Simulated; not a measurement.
# Ca2S2F2, PBE: a self-consistent calculation at fixed positions

Program: an electronic-structure code (development build), plane waves with its own PAW datasets. The cell is a known structure type with other elements put in, then strained and with its atoms displaced. It was generated, and needn't be a real material.

## Input

Lengths are in Å, energies in eV and positions fractional. Keys for the starting density, mixing and convergence are left out.

```yaml
crystal:
  lattice:
    - [2.947703, 3.010962, -0.006316]
    - [2.944371, -3.007691, -0.004264]
    - [1.716885, 0.003318, -6.931575]
  atoms:
    - { symbol: Ca, position: [0.330945, 0.340548, 0.797571] }
    - { symbol: Ca, position: [0.718278, 0.744601, 0.18012] }
    - { symbol: S, position: [0.809463, 0.844859, 0.622963] }
    - { symbol: S, position: [0.157517, 0.134943, 0.383792] }
    - { symbol: F, position: [0.24361, 0.734872, 0.994759] }
    - { symbol: F, position: [0.719611, 0.25909, 0.002654] }
kpoints:
  mp_grid: { grid: [4, 4, 3], shift: [0.5, 0.5, 0.0] }
magnetization:
  spin_polarized: false
scf:
  occupations: { method: fermi_dirac }
  lower_state_search: "off"
hamiltonian:
  pseudopotentials: { kind: paw }
  xc: pbe
basis:
  ecutwfc: 420
```

## Result

- Free energy: -7063.7414 eV per cell, -1177.2902 eV per atom (its zero depends on the PAW datasets)
- Energy extrapolated to zero smearing: -7063.7413 eV per cell
- Valence electrons: 46
- k-points at the start of the run: 24
- Spin: not polarised

Electrons near each atom are the smooth valence density's integral over a sphere (radii in Å: Ca 1.40, S 1.32, F 0.96). The spheres may overlap, only waves up to 11 Å⁻¹ are summed, and the values aren't ionic charges.

| Atom | Electrons |
|---|---|
| Ca 1 | 8.31 |
| Ca 2 | 8.31 |
| S 3 | 5.27 |
| S 4 | 5.23 |
| F 5 | 6.70 |
| F 6 | 6.70 |

Long-wave Fourier components of the smooth valence density, as its integral over the cell times exp(-iG·r), in electrons:

| h k l | d, Å | Re | Im |
|---|---|---|---|
| 0 0 1 | 6.928 | 12.0 | 0.71 |
| 1 0 0 | 4.147 | -2.05 | 1.03 |
| 0 1 0 | 4.143 | -0.07 | 1.41 |
| 1 0 1 | 3.871 | 2.43 | -1.53 |
| 0 1 1 | 3.866 | 1.76 | -2.42 |
| 0 0 2 | 3.464 | 3.07 | -1.12 |
| 1 0 -1 | 3.311 | -11.0 | 2.82 |
| 0 1 -1 | 3.310 | -11.2 | 4.07 |
| 1 -1 0 | 3.009 | 5.08 | 0.41 |
| 1 0 2 | 2.924 | 13.8 | 0.09 |
| 0 1 2 | 2.921 | 11.9 | -1.17 |
| 1 1 1 | 2.902 | 0.50 | 4.57 |
| 1 1 0 | 2.858 | 0.75 | 4.59 |
| 1 -1 1 | 2.761 | -9.74 | -0.37 |

This state isn't known to be the ground state.
